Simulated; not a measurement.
# MoSe2, a composed functional: a self-consistent calculation at fixed positions

Program: an electronic-structure code (development build), plane waves with its own PAW datasets. The cell is a known structure type with other elements put in, at an estimated volume. It was generated, and needn't be a real material.

## Input

Lengths are in Å, energies in eV and positions fractional. Keys for the starting density, mixing and convergence are left out.

```yaml
crystal:
  lattice:
    - [3.4895431, 0.0, 0.0]
    - [-1.74477205, 3.0220387, 0.0]
    - [0.0, 0.0, 6.10409687]
  atoms:
    - { symbol: Mo, position: [0.0, 0.0, 0.0], spin: 2.0 }
    - { symbol: Se, position: [0.3333, 0.6667, 0.25] }
    - { symbol: Se, position: [0.6667, 0.3333, 0.75] }
kpoints:
  mp_grid: { grid: [4, 4, 2], shift: [0, 0, 0] }
magnetization:
  spin_polarized: true
scf:
  occupations: { method: fermi_dirac }
hamiltonian:
  pseudopotentials: { kind: paw }
  xc:
    exchange: pbe
    correlation: pbe
    exx: { coeff: 0.104, omega: 0.214 }
basis:
  ecutwfc: 420
```

## Result

The hybrid ran on the mesh above. Its free energy and density were then corrected to a 6×6×3 mesh, by adding the change that a PBE run showed between the two meshes.

- Free energy: -15897.2227 eV per cell, -5299.0742 eV per atom (its zero depends on the PAW datasets)
- Valence electrons: 46
- k-points at the start of the run: 14
- Spin: collinear, with every site's spin moment under 0.01 μB

Electrons near each atom are the smooth valence density's integral over a sphere (radii in Å: Mo 1.40, Se 1.40). The spheres may overlap, only waves up to 11 Å⁻¹ are summed, and the values aren't ionic charges.

| Atom | Electrons |
|---|---|
| Mo 1 | 12.74 |
| Se 2 | 15.16 |
| Se 3 | 15.16 |

Long-wave Fourier components of the smooth valence density, as its integral over the cell times exp(-iG·r), in electrons:

| h k l | d, Å | Re | Im |
|---|---|---|---|
| 0 0 1 | 6.104 | 11.8 | 0.00 |
| 0 0 2 | 3.052 | -14.2 | 0.00 |
| 0 1 0 | 3.022 | -3.16 | 0.00 |
| 1 0 0 | 3.022 | -3.16 | 0.00 |
| 1 -1 0 | 3.022 | -3.17 | 0.00 |
| 0 1 1 | 2.708 | 24.4 | 0.00 |
| 0 1 -1 | 2.708 | -10.7 | 0.00 |
| 1 0 1 | 2.708 | -10.7 | 0.00 |
| 1 0 -1 | 2.708 | 24.4 | 0.00 |
| 1 -1 1 | 2.708 | 24.4 | 0.00 |
| 1 -1 -1 | 2.708 | -10.7 | 0.00 |
| 0 1 2 | 2.147 | 13.2 | 0.00 |
| 0 1 -2 | 2.147 | 13.2 | 0.00 |
| 1 0 2 | 2.147 | 13.2 | 0.00 |

This state isn't known to be the ground state.
